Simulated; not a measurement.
# Al2H6, PBE: a self-consistent calculation at fixed positions

Program: an electronic-structure code (development build), plane waves with its own PAW datasets. The cell is a crystal's, with a point defect. It was generated, and needn't be a real material.

## Input

Lengths are in Å, energies in eV and positions fractional. Keys for the starting density, mixing and convergence are left out.

```yaml
crystal:
  lattice:
    - [2.30542, 3.888408, 0.045096]
    - [-2.237985, 3.849475, -0.028622]
    - [0.042712, -2.570884, 3.981981]
  atoms:
    - { symbol: Al, position: [0.998751, 0.004108, 0.004704] }
    - { symbol: H, position: [0.492382, 0.49708, 0.504766] }
    - { symbol: H, position: [0.874555, 0.661097, 0.767709] }
    - { symbol: H, position: [0.260302, 0.872354, 0.759804] }
    - { symbol: Al, position: [0.624157, 0.247623, 0.737534] }
    - { symbol: H, position: [0.136457, 0.375383, 0.247438] }
    - { symbol: H, position: [0.736426, 0.14446, 0.265478] }
    - { symbol: H, position: [0.39081, 0.724942, 0.234195] }
kpoints:
  mp_grid: { grid: [5, 5, 5], shift: [0.0, 0.5, 0.0] }
magnetization:
  spin_polarized: false
scf:
  occupations: { method: fermi_dirac }
  lower_state_search: "off"
hamiltonian:
  pseudopotentials: { kind: paw }
  xc: pbe
basis:
  ecutwfc: 420
```

## Result

- Free energy: -1161.0149 eV per cell, -145.1269 eV per atom (its zero depends on the PAW datasets)
- Energy extrapolated to zero smearing: -1160.9890 eV per cell
- Valence electrons: 12
- k-points at the start of the run: 63
- Spin: not polarised

Electrons near each atom are the smooth valence density's integral over a sphere (radii in Å: Al 1.40, H 0.66). The spheres may overlap, only waves up to 11 Å⁻¹ are summed, and the values aren't ionic charges.

| Atom | Electrons |
|---|---|
| Al 1 | 3.02 |
| H 2 | 0.59 |
| H 3 | 0.66 |
| H 4 | 0.62 |
| Al 5 | 2.24 |
| H 6 | 0.61 |
| H 7 | 0.61 |
| H 8 | 0.60 |

Long-wave Fourier components of the smooth valence density, as the integral over the cell of the density times exp(-iG·r), in electrons:

| h k l | d, Å | Re | Im |
|---|---|---|---|
| 0 0 1 | 3.986 | 0.57 | 0.26 |
| 1 0 0 | 3.781 | 0.11 | 0.22 |
| 1 1 -1 | 3.677 | 0.29 | -0.28 |
| 0 1 0 | 3.669 | 0.25 | -0.08 |
| 0 1 -1 | 3.298 | 2.36 | -0.15 |
| 1 1 0 | 3.254 | 2.01 | 0.16 |
| 1 0 -1 | 3.249 | 1.97 | -0.28 |
| 1 0 1 | 2.418 | 0.44 | 0.50 |
| 1 1 -2 | 2.361 | 0.62 | 0.36 |
| 0 1 1 | 2.341 | -0.56 | 0.39 |
| 1 -1 0 | 2.271 | -0.48 | 0.50 |
| 2 1 -1 | 2.259 | -0.96 | -0.24 |
| 1 2 -1 | 2.226 | -0.68 | 0.62 |
| 0 1 -2 | 2.061 | -0.61 | -0.95 |

This state isn't known to be the ground state.
